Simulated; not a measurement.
# Na2Bi2, PBE: a self-consistent calculation at fixed positions

Program: an electronic-structure code (development build), plane waves with its own PAW datasets. The cell is a known structure type with other elements put in, then strained and with its atoms displaced. It was generated, and needn't be a real material.

## Input

Lengths are in Å, energies in eV and positions fractional. Keys for the starting density, mixing and convergence are left out.

```yaml
crystal:
  lattice:
    - [-0.009914, 3.766702, 3.788319]
    - [3.810054, -0.047046, 3.825451]
    - [3.775695, 3.769475, -0.012687]
  atoms:
    - { symbol: Na, position: [0.127964, 0.127932, 0.122168] }
    - { symbol: Na, position: [0.884181, 0.876662, 0.854357] }
    - { symbol: Bi, position: [0.381965, 0.382842, 0.367146] }
    - { symbol: Bi, position: [0.624524, 0.618642, 0.62563] }
kpoints:
  mp_grid: { grid: [4, 4, 4], shift: [0.0, 0.0, 0.0] }
magnetization:
  spin_polarized: false
scf:
  occupations: { method: fermi_dirac }
  lower_state_search: "off"
hamiltonian:
  pseudopotentials: { kind: paw }
  xc: pbe
basis:
  ecutwfc: 420
```

## Result

- Free energy: -27766.5171 eV per cell, -6941.6293 eV per atom (its zero depends on the PAW datasets)
- Energy extrapolated to zero smearing: -27766.4777 eV per cell
- Valence electrons: 48
- k-points at the start of the run: 36
- Spin: not polarised

Electrons near each atom are the smooth valence density's integral over a sphere (radii in Å: Na 1.40, Bi 1.40). The spheres may overlap, only waves up to 11 Å⁻¹ are summed, and the values aren't ionic charges.

| Atom | Electrons |
|---|---|
| Na 1 | 8.28 |
| Na 2 | 8.28 |
| Bi 3 | 12.85 |
| Bi 4 | 12.85 |

Long-wave Fourier components of the smooth valence density, as its integral over the cell times exp(-iG·r), in electrons:

| h k l | d, Å | Re | Im |
|---|---|---|---|
| 0 1 0 | 4.434 | -5.47 | -0.08 |
| 0 0 1 | 4.381 | -4.90 | 0.40 |
| 1 0 0 | 4.377 | -4.83 | -0.10 |
| 1 1 1 | 4.362 | 3.59 | -0.27 |
| 1 1 0 | 3.813 | 1.59 | -0.05 |
| 0 1 1 | 3.798 | -0.51 | -0.05 |
| 1 0 1 | 3.791 | -0.59 | -0.02 |
| 0 1 -1 | 2.706 | 26.5 | -1.50 |
| 1 2 1 | 2.699 | -26.5 | 0.01 |
| 1 -1 0 | 2.699 | 26.5 | -0.52 |
| 1 0 -1 | 2.682 | 26.3 | -2.00 |
| 2 1 1 | 2.671 | -26.3 | 0.53 |
| 1 1 2 | 2.668 | -26.2 | -1.47 |
| 1 2 0 | 2.312 | -1.22 | 0.34 |

This state isn't known to be the ground state.
